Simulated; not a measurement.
# Te4K4Mn2, PBE: a self-consistent calculation at fixed positions

Program: an electronic-structure code (development build), plane waves with its own PAW datasets. The cell is a known structure type with other elements put in, then strained and with its atoms displaced. It was generated, and needn't be a real material.

## Input

Lengths are in Å, energies in eV and positions fractional. Keys for the starting density, mixing and convergence are left out.

```yaml
crystal:
  lattice:
    - [0.147297, -0.069539, 6.650327]
    - [7.395758, 0.359261, 0.161424]
    - [3.965615, 7.149299, -3.316868]
  atoms:
    - { symbol: Te, position: [0.88883, 0.338593, 0.768588] }
    - { symbol: Te, position: [0.102174, 0.703636, 0.213739] }
    - { symbol: Te, position: [0.616594, 0.056862, 0.2127] }
    - { symbol: Te, position: [0.386824, 0.911559, 0.78037] }
    - { symbol: K, position: [0.164991, 0.17053, 0.290751] }
    - { symbol: K, position: [0.876053, 0.805022, 0.698906] }
    - { symbol: K, position: [0.342496, 0.469342, 0.71177] }
    - { symbol: K, position: [0.636571, 0.507143, 0.28438] }
    - { symbol: Mn, position: [0.26336, 0.013622, 0.00267] }
    - { symbol: Mn, position: [0.741118, 0.009571, 0.013374] }
kpoints:
  mp_grid: { grid: [3, 3, 3], shift: [0.0, 0.5, 0.5] }
magnetization:
  spin_polarized: false
scf:
  occupations: { method: fermi_dirac }
  lower_state_search: "off"
hamiltonian:
  pseudopotentials: { kind: paw }
  xc: pbe
basis:
  ecutwfc: 420
```

## Result

- Free energy: -41871.8736 eV per cell, -4187.1874 eV per atom (its zero depends on the PAW datasets)
- Energy extrapolated to zero smearing: -41871.6651 eV per cell
- Valence electrons: 130
- k-points at the start of the run: 14
- Spin: not polarised

Electrons near each atom are the smooth valence density's integral over a sphere (radii in Å: Te 1.40, K 1.40, Mn 1.40). The spheres may overlap, only waves up to 11 Å⁻¹ are summed, and the values aren't ionic charges.

| Atom | Electrons |
|---|---|
| Te 1 | 14.16 |
| Te 2 | 14.18 |
| Te 3 | 14.31 |
| Te 4 | 14.13 |
| K 5 | 7.83 |
| K 6 | 7.85 |
| K 7 | 7.86 |
| K 8 | 7.84 |
| Mn 9 | 14.29 |
| Mn 10 | 14.42 |

Long-wave Fourier components of the smooth valence density, as its integral over the cell times exp(-iG·r), in electrons:

| h k l | d, Å | Re | Im |
|---|---|---|---|
| 0 0 1 | 6.909 | 30.8 | -1.05 |
| 0 1 1 | 6.781 | 34.2 | -7.25 |
| 0 1 0 | 6.248 | 31.9 | 1.42 |
| 1 0 -1 | 6.045 | -5.40 | -1.81 |
| 1 0 0 | 5.932 | -0.85 | -0.94 |
| 1 1 0 | 5.048 | -5.32 | -0.13 |
| 1 -1 -1 | 4.825 | -5.66 | 3.62 |
| 1 1 1 | 4.175 | 21.0 | -0.51 |
| 1 -1 -2 | 4.117 | 18.3 | 0.62 |
| 0 1 2 | 4.090 | 29.1 | -6.71 |
| 1 1 -1 | 3.984 | -25.5 | 2.09 |
| 1 0 -2 | 3.829 | -6.31 | 2.87 |
| 1 -1 0 | 3.812 | -22.9 | -3.38 |
| 1 0 1 | 3.743 | -0.81 | 1.25 |

This state isn't known to be the ground state.
